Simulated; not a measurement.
# Sm6Au2, r2SCAN: a self-consistent calculation at fixed positions

Program: an electronic-structure code (development build), plane waves with its own PAW datasets. The cell is a known structure type with other elements put in, at an estimated volume. It was generated, and needn't be a real material.

## Input

Lengths are in Å, energies in eV and positions fractional. Keys for the starting density, mixing and convergence are left out.

```yaml
crystal:
  lattice:
    - [6.039782, 0.0, 0.0]
    - [0.0, 6.039782, 0.0]
    - [0.0, 0.0, 6.039782]
  atoms:
    - { symbol: Sm, position: [0.25, 0.0, 0.5] }
    - { symbol: Sm, position: [0.5, 0.75, 0.0] }
    - { symbol: Sm, position: [0.75, 0.0, 0.5] }
    - { symbol: Sm, position: [0.5, 0.25, 0.0] }
    - { symbol: Sm, position: [0.0, 0.5, 0.75] }
    - { symbol: Sm, position: [0.0, 0.5, 0.25] }
    - { symbol: Au, position: [0.0, 0.0, 0.0] }
    - { symbol: Au, position: [0.5, 0.5, 0.5] }
kpoints:
  mp_grid: { grid: [3, 3, 3], shift: [0.5, 0.5, 0.5] }
magnetization:
  spin_polarized: false
scf:
  occupations: { method: fermi_dirac }
  lower_state_search: standard
hamiltonian:
  pseudopotentials: { kind: paw }
  xc: r2scan
basis:
  ecutwfc: 500
```

## Result

- Free energy: -75847.8012 eV per cell, -9480.9751 eV per atom (its zero depends on the PAW datasets)
- Energy extrapolated to zero smearing: -75847.4279 eV per cell
- Valence electrons: 134
- k-points at the start of the run: 14 (the crystal's symmetry wasn't imposed)
- Spin: not polarised

Electrons near each atom are the smooth valence density's integral over a sphere (radii in Å: Sm 1.40, Au 1.40). The spheres may overlap, only waves up to 11 Å⁻¹ are summed, and the values aren't ionic charges.

| Atom | Electrons |
|---|---|
| Sm 1 | 13.80 |
| Sm 2 | 13.80 |
| Sm 3 | 13.80 |
| Sm 4 | 13.80 |
| Sm 5 | 13.80 |
| Sm 6 | 13.80 |
| Au 7 | 17.82 |
| Au 8 | 17.82 |

Long-wave Fourier components of the smooth valence density, as its integral over the cell times exp(-iG·r), in electrons:

| h k l | d, Å | Re | Im |
|---|---|---|---|
| 0 1 1 | 4.271 | 7.02 | 0.00 |
| 0 1 -1 | 4.271 | 7.03 | 0.00 |
| 1 0 1 | 4.271 | 7.02 | 0.00 |
| 1 0 -1 | 4.271 | 7.03 | 0.00 |
| 1 1 0 | 4.271 | 7.02 | 0.00 |
| 1 -1 0 | 4.271 | 7.03 | 0.00 |
| 0 0 2 | 3.020 | 41.3 | 0.00 |
| 0 2 0 | 3.020 | 41.3 | 0.00 |
| 2 0 0 | 3.020 | 41.3 | 0.00 |
| 0 1 2 | 2.701 | 31.0 | 0.00 |
| 0 1 -2 | 2.701 | 31.0 | 0.00 |
| 0 2 1 | 2.701 | -31.0 | 0.00 |
| 0 2 -1 | 2.701 | -31.0 | 0.00 |
| 1 0 2 | 2.701 | -31.0 | 0.00 |

This state isn't known to be the ground state.
